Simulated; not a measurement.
# Nb3CsO10Sr2, PBE: a self-consistent calculation at fixed positions

Program: an electronic-structure code (development build), plane waves with its own PAW datasets. The cell is strained, with displaced atoms. It was generated, and needn't be a real material.

## Input

Lengths are in Å, energies in eV and positions fractional. Keys for the starting density, mixing and convergence are left out.

```yaml
crystal:
  lattice:
    - [3.89048665, 0.04135698, 0.0902597]
    - [0.04135698, 3.91054406, 0.06417429]
    - [0.35603118, 0.25313678, 15.51189722]
  atoms:
    - { symbol: Nb, position: [0.99804417, 0.02175229, 0.280477] }
    - { symbol: Nb, position: [0.9976926, 0.99760085, 0.71943449] }
    - { symbol: Cs, position: [0.48594571, 0.49962269, 0.49734889] }
    - { symbol: Nb, position: [0.99211362, 0.99990946, 0.00193879] }
    - { symbol: O, position: [0.00386104, 0.0017502, 0.12324523] }
    - { symbol: O, position: [0.00522546, 0.00602098, 0.8726821] }
    - { symbol: O, position: [0.00186753, 0.51080087, 0.00381067] }
    - { symbol: O, position: [0.50357011, 0.99844635, 0.00193738] }
    - { symbol: Sr, position: [0.48570616, 0.4991998, 0.14334127] }
    - { symbol: Sr, position: [0.49972303, 0.50009533, 0.85608082] }
    - { symbol: O, position: [0.00161184, 0.00067139, 0.39143722] }
    - { symbol: O, position: [0.99536114, 0.00027474, 0.61132709] }
    - { symbol: O, position: [0.00017563, 0.49868982, 0.25203121] }
    - { symbol: O, position: [0.50090862, 0.00964546, 0.26243575] }
    - { symbol: O, position: [0.0025796, 0.49412899, 0.74420382] }
    - { symbol: O, position: [0.49492935, 0.00963985, 0.74090942] }
kpoints:
  mp_grid: { grid: [5, 5, 2], shift: [0.5, 0.0, 0.5] }
magnetization:
  spin_polarized: false
scf:
  occupations: { method: fermi_dirac, width: 0.0702 }
  lower_state_search: "off"
hamiltonian:
  pseudopotentials: { kind: paw }
  xc: pbe
basis:
  ecutwfc: 420
```

## Result

- Free energy: -32109.6749 eV per cell, -2006.8547 eV per atom (its zero depends on the PAW datasets)
- Energy extrapolated to zero smearing: -32109.6749 eV per cell
- Valence electrons: 128
- k-points at the start of the run: 25
- Spin: not polarised

Electrons near each atom are the smooth valence density's integral over a sphere (radii in Å: Nb 1.40, Cs 1.40, O 0.95, Sr 1.40). The spheres may overlap, only waves up to 11 Å⁻¹ are summed, and the values aren't ionic charges.

| Atom | Electrons |
|---|---|
| Nb 1 | 12.52 |
| Nb 2 | 12.64 |
| Cs 3 | 6.69 |
| Nb 4 | 12.46 |
| O 5 | 5.76 |
| O 6 | 5.71 |
| O 7 | 5.82 |
| O 8 | 5.83 |
| Sr 9 | 8.07 |
| Sr 10 | 8.06 |
| O 11 | 5.78 |
| O 12 | 5.84 |
| O 13 | 5.80 |
| O 14 | 5.80 |
| O 15 | 5.79 |
| O 16 | 5.80 |

Long-wave Fourier components of the smooth valence density, as its integral over the cell times exp(-iG·r), in electrons:

| h k l | d, Å | Re | Im |
|---|---|---|---|
| 0 0 1 | 15.493 | 21.2 | -0.26 |
| 0 0 2 | 7.747 | -15.8 | -0.54 |
| 0 0 3 | 5.165 | 13.0 | -1.83 |
| 0 1 0 | 3.908 | 29.1 | -1.80 |
| 1 0 0 | 3.887 | 29.2 | -0.67 |
| 0 0 4 | 3.873 | 24.5 | -1.04 |
| 0 1 1 | 3.819 | 0.08 | 0.77 |
| 1 0 1 | 3.811 | 1.70 | 0.25 |
| 0 1 -1 | 3.761 | 2.07 | 0.21 |
| 1 0 -1 | 3.730 | 2.15 | 0.16 |
| 1 0 2 | 3.539 | -6.46 | -0.69 |
| 0 1 2 | 3.535 | -5.39 | 2.29 |
| 0 1 -2 | 3.445 | -6.33 | 1.89 |
| 1 0 -2 | 3.412 | -5.72 | 1.17 |

This state isn't known to be the ground state.
